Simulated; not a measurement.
# Bi2K6, PBEsol: a self-consistent calculation at fixed positions

Program: an electronic-structure code (development build), plane waves with its own PAW datasets. The cell is strained, with displaced atoms. It was generated, and needn't be a real material.

## Input

Lengths are in Å, energies in eV and positions fractional. Keys for the starting density, mixing and convergence are left out.

```yaml
crystal:
  lattice:
    - [2.990718, 5.370621, 0.069489]
    - [-3.072448, 5.417808, -0.122261]
    - [0.339333, -0.053918, 11.103832]
  atoms:
    - { symbol: Bi, position: [0.290653, 0.333182, 0.244501] }
    - { symbol: Bi, position: [0.704248, 0.675716, 0.749428] }
    - { symbol: K, position: [0.986139, 0.001235, 0.225031] }
    - { symbol: K, position: [0.978972, 0.032049, 0.758981] }
    - { symbol: K, position: [0.337366, 0.341825, 0.585411] }
    - { symbol: K, position: [0.708036, 0.634891, 0.094765] }
    - { symbol: K, position: [0.26208, 0.32666, 0.921457] }
    - { symbol: K, position: [0.641111, 0.683351, 0.41429] }
kpoints:
  mp_grid: { grid: [4, 4, 2], shift: [0.5, 0.5, 0.5] }
magnetization:
  spin_polarized: false
scf:
  occupations: { method: cold, width: 0.1672 }
  lower_state_search: "off"
hamiltonian:
  pseudopotentials: { kind: paw }
  xc: pbesol
basis:
  ecutwfc: 420
```

## Result

- Free energy: -33582.9276 eV per cell, -4197.8659 eV per atom (its zero depends on the PAW datasets)
- Energy extrapolated to zero smearing: -33582.9276 eV per cell
- Valence electrons: 84
- k-points at the start of the run: 16
- Spin: not polarised

Electrons near each atom are the smooth valence density's integral over a sphere (radii in Å: Bi 1.40, K 1.40). The spheres may overlap, only waves up to 11 Å⁻¹ are summed, and the values aren't ionic charges.

| Atom | Electrons |
|---|---|
| Bi 1 | 12.89 |
| Bi 2 | 12.88 |
| K 3 | 7.84 |
| K 4 | 7.85 |
| K 5 | 7.82 |
| K 6 | 7.83 |
| K 7 | 7.83 |
| K 8 | 7.82 |

Long-wave Fourier components of the smooth valence density, as the integral over the cell of the density times exp(-iG·r), in electrons:

| h k l | d, Å | Re | Im |
|---|---|---|---|
| 0 0 1 | 11.087 | 2.17 | -0.64 |
| 0 0 2 | 5.544 | -25.6 | -3.04 |
| 1 1 0 | 5.394 | -19.9 | -1.81 |
| 0 1 0 | 5.313 | -12.4 | -1.57 |
| 1 0 0 | 5.246 | -3.09 | 0.65 |
| 0 1 -1 | 4.905 | 7.79 | -3.07 |
| 1 1 -1 | 4.867 | -7.91 | -0.55 |
| 1 0 1 | 4.835 | -4.06 | 0.45 |
| 1 1 1 | 4.833 | 4.16 | -1.88 |
| 0 1 1 | 4.685 | -6.87 | -0.91 |
| 1 0 -1 | 4.654 | 15.9 | -1.17 |
| 0 1 -2 | 3.954 | -7.02 | -1.42 |
| 1 0 2 | 3.908 | -9.42 | -3.15 |
| 1 1 -2 | 3.883 | -6.92 | 1.70 |

This state isn't known to be the ground state.
